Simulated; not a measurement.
# Ca2Sn2B4O12, a composed functional: a self-consistent calculation at fixed positions

Program: an electronic-structure code (development build), plane waves with its own PAW datasets. The cell is strained, with displaced atoms. It was generated, and needn't be a real material.

## Input

Lengths are in Å, energies in eV and positions fractional. Keys for the starting density, mixing and convergence are left out.

```yaml
crystal:
  lattice:
    - [4.489166, 2.737084, -5.286086]
    - [-2.429913, 4.204515, -0.116224]
    - [2.356935, 1.211296, 5.305635]
  atoms:
    - { symbol: Ca, position: [0.992683, 0.013457, 0.002065] }
    - { symbol: Ca, position: [0.510387, 0.534113, 0.516613] }
    - { symbol: Sn, position: [0.007761, 0.503748, 0.502469] }
    - { symbol: Sn, position: [0.497155, 0.001932, 0.994056] }
    - { symbol: B, position: [0.262741, 0.497186, 0.977934] }
    - { symbol: B, position: [0.754616, 0.985137, 0.469138] }
    - { symbol: B, position: [0.24264, 0.004966, 0.516311] }
    - { symbol: B, position: [0.74429, 0.492051, 0.020678] }
    - { symbol: O, position: [0.389558, 0.317896, 0.128877] }
    - { symbol: O, position: [0.875934, 0.826667, 0.624719] }
    - { symbol: O, position: [0.279684, 0.787838, 0.001133] }
    - { symbol: O, position: [0.760875, 0.287222, 0.500348] }
    - { symbol: O, position: [0.085131, 0.39555, 0.822147] }
    - { symbol: O, position: [0.604708, 0.892229, 0.360328] }
    - { symbol: O, position: [0.119354, 0.172234, 0.377918] }
    - { symbol: O, position: [0.611419, 0.656709, 0.881275] }
    - { symbol: O, position: [0.218124, 0.72457, 0.492963] }
    - { symbol: O, position: [0.733727, 0.209947, 0.014533] }
    - { symbol: O, position: [0.393624, 0.135455, 0.663385] }
    - { symbol: O, position: [0.88775, 0.634178, 0.158156] }
kpoints:
  mp_grid: { grid: [3, 4, 3], shift: [0.5, 0.0, 0.5] }
magnetization:
  spin_polarized: false
scf:
  occupations: { method: fermi_dirac }
  lower_state_search: "off"
hamiltonian:
  pseudopotentials: { kind: paw }
  xc: { exchange: rpw86, correlation: none }
basis:
  ecutwfc: 420
```

## Result

- Free energy: -23042.4301 eV per cell, -1152.1215 eV per atom (its zero depends on the PAW datasets)
- Energy extrapolated to zero smearing: -23042.4301 eV per cell
- Valence electrons: 132
- k-points at the start of the run: 19
- Spin: not polarised

Electrons near each atom are the smooth valence density's integral over a sphere (radii in Å: Ca 1.40, Sn 1.40, B 1.15, O 0.95). The spheres may overlap, only waves up to 11 Å⁻¹ are summed, and the values aren't ionic charges.

| Atom | Electrons |
|---|---|
| Ca 1 | 8.72 |
| Ca 2 | 8.78 |
| Sn 3 | 13.02 |
| Sn 4 | 12.93 |
| B 5 | 4.87 |
| B 6 | 6.24 |
| B 7 | 5.84 |
| B 8 | 5.82 |
| O 9 | 5.95 |
| O 10 | 6.02 |
| O 11 | 5.93 |
| O 12 | 5.86 |
| O 13 | 5.95 |
| O 14 | 6.13 |
| O 15 | 6.05 |
| O 16 | 6.03 |
| O 17 | 6.00 |
| O 18 | 5.98 |
| O 19 | 5.99 |
| O 20 | 6.00 |

Long-wave Fourier components of the smooth valence density, as the integral over the cell of the density times exp(-iG·r), in electrons:

| h k l | d, Å | Re | Im |
|---|---|---|---|
| 1 0 0 | 7.062 | -0.46 | 1.33 |
| 0 0 1 | 5.615 | -1.09 | 1.01 |
| 1 0 -1 | 5.295 | -14.4 | 1.14 |
| 0 1 0 | 4.852 | 0.37 | 0.82 |
| 1 1 0 | 4.038 | -11.8 | -0.88 |
| 1 -1 0 | 3.961 | -9.92 | 0.07 |
| 1 0 1 | 3.839 | -9.12 | 0.09 |
| 0 1 -1 | 3.736 | 16.5 | 0.26 |
| 1 1 -1 | 3.666 | 1.01 | 0.46 |
| 0 1 1 | 3.610 | 13.9 | -3.93 |
| 2 0 -1 | 3.541 | 1.22 | 2.98 |
| 2 0 0 | 3.531 | 13.8 | -0.63 |
| 1 -1 -1 | 3.494 | 0.42 | -0.89 |
| 1 -1 1 | 3.029 | -0.79 | -0.83 |

This state isn't known to be the ground state.
